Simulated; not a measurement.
# PdCs2I5Br, a composed functional: a self-consistent calculation at fixed positions

Program: an electronic-structure code (development build), plane waves with its own PAW datasets. The cell is a crystal's, with a point defect. It was generated, and needn't be a real material.

## Input

Lengths are in Å, energies in eV and positions fractional. Keys for the starting density, mixing and convergence are left out.

```yaml
crystal:
  lattice:
    - [0.031234, 5.563557, 5.63381]
    - [5.61517, 0.012227, 5.652817]
    - [5.6287, 5.596095, -0.001304]
  atoms:
    - { symbol: Pd, position: [0.977117, 0.006806, 0.046916] }
    - { symbol: Cs, position: [0.26154, 0.311177, 0.245319] }
    - { symbol: Cs, position: [0.716871, 0.731417, 0.803502] }
    - { symbol: I, position: [0.761448, 0.254872, 0.233802] }
    - { symbol: Br, position: [0.299146, 0.734049, 0.241523] }
    - { symbol: I, position: [0.245241, 0.797448, 0.789665] }
    - { symbol: I, position: [0.788847, 0.250594, 0.750017] }
    - { symbol: I, position: [0.255539, 0.227061, 0.662464] }
    - { symbol: I, position: [0.710516, 0.789573, 0.281394] }
kpoints:
  mp_grid: { grid: [3, 3, 3], shift: [0.0, 0.5, 0.0] }
magnetization:
  spin_polarized: false
scf:
  occupations: { method: methfessel_paxton, width: 0.1148 }
  lower_state_search: "off"
hamiltonian:
  pseudopotentials: { kind: paw }
  xc:
    exchange: { pbe: { weight: 1.0, kappa: 1.142, mu: 0.1246 } }
    correlation: pbe
total_charge: -2
basis:
  ecutwfc: 420
```

## Result

- Free energy: -57907.4936 eV per cell, -6434.1660 eV per atom (its zero depends on the PAW datasets)
- Energy extrapolated to zero smearing: -57907.4931 eV per cell
- Valence electrons: 130
- k-points at the start of the run: 14
- Spin: not polarised

Electrons near each atom are the smooth valence density's integral over a sphere (radii in Å: Pd 1.40, Cs 1.40, I 1.40, Br 1.40). The spheres may overlap, only waves up to 11 Å⁻¹ are summed, and the values aren't ionic charges.

| Atom | Electrons |
|---|---|
| Pd 1 | 17.42 |
| Cs 2 | 6.77 |
| Cs 3 | 6.73 |
| I 4 | 15.25 |
| Br 5 | 6.09 |
| I 6 | 15.21 |
| I 7 | 15.19 |
| I 8 | 15.24 |
| I 9 | 15.17 |

Long-wave Fourier components of the smooth valence density, as its integral over the cell times exp(-iG·r), in electrons:

| h k l | d, Å | Re | Im |
|---|---|---|---|
| 0 0 1 | 6.494 | 12.7 | 1.73 |
| 1 1 1 | 6.492 | 41.1 | 5.91 |
| 0 1 0 | 6.472 | 22.0 | -10.4 |
| 1 0 0 | 6.443 | 13.2 | 10.6 |
| 1 1 0 | 5.644 | 23.0 | -9.18 |
| 0 1 1 | 5.606 | 20.3 | 8.63 |
| 1 0 1 | 5.574 | 39.1 | 8.70 |
| 1 2 1 | 3.984 | -3.22 | -3.62 |
| 0 1 -1 | 3.973 | 5.80 | 6.86 |
| 1 0 -1 | 3.971 | -8.56 | 3.62 |
| 1 1 2 | 3.969 | -0.94 | 7.78 |
| 2 1 1 | 3.958 | 8.33 | -8.73 |
| 1 -1 0 | 3.937 | 5.48 | 9.27 |
| 1 2 0 | 3.401 | 13.6 | -9.08 |

This state isn't known to be the ground state.
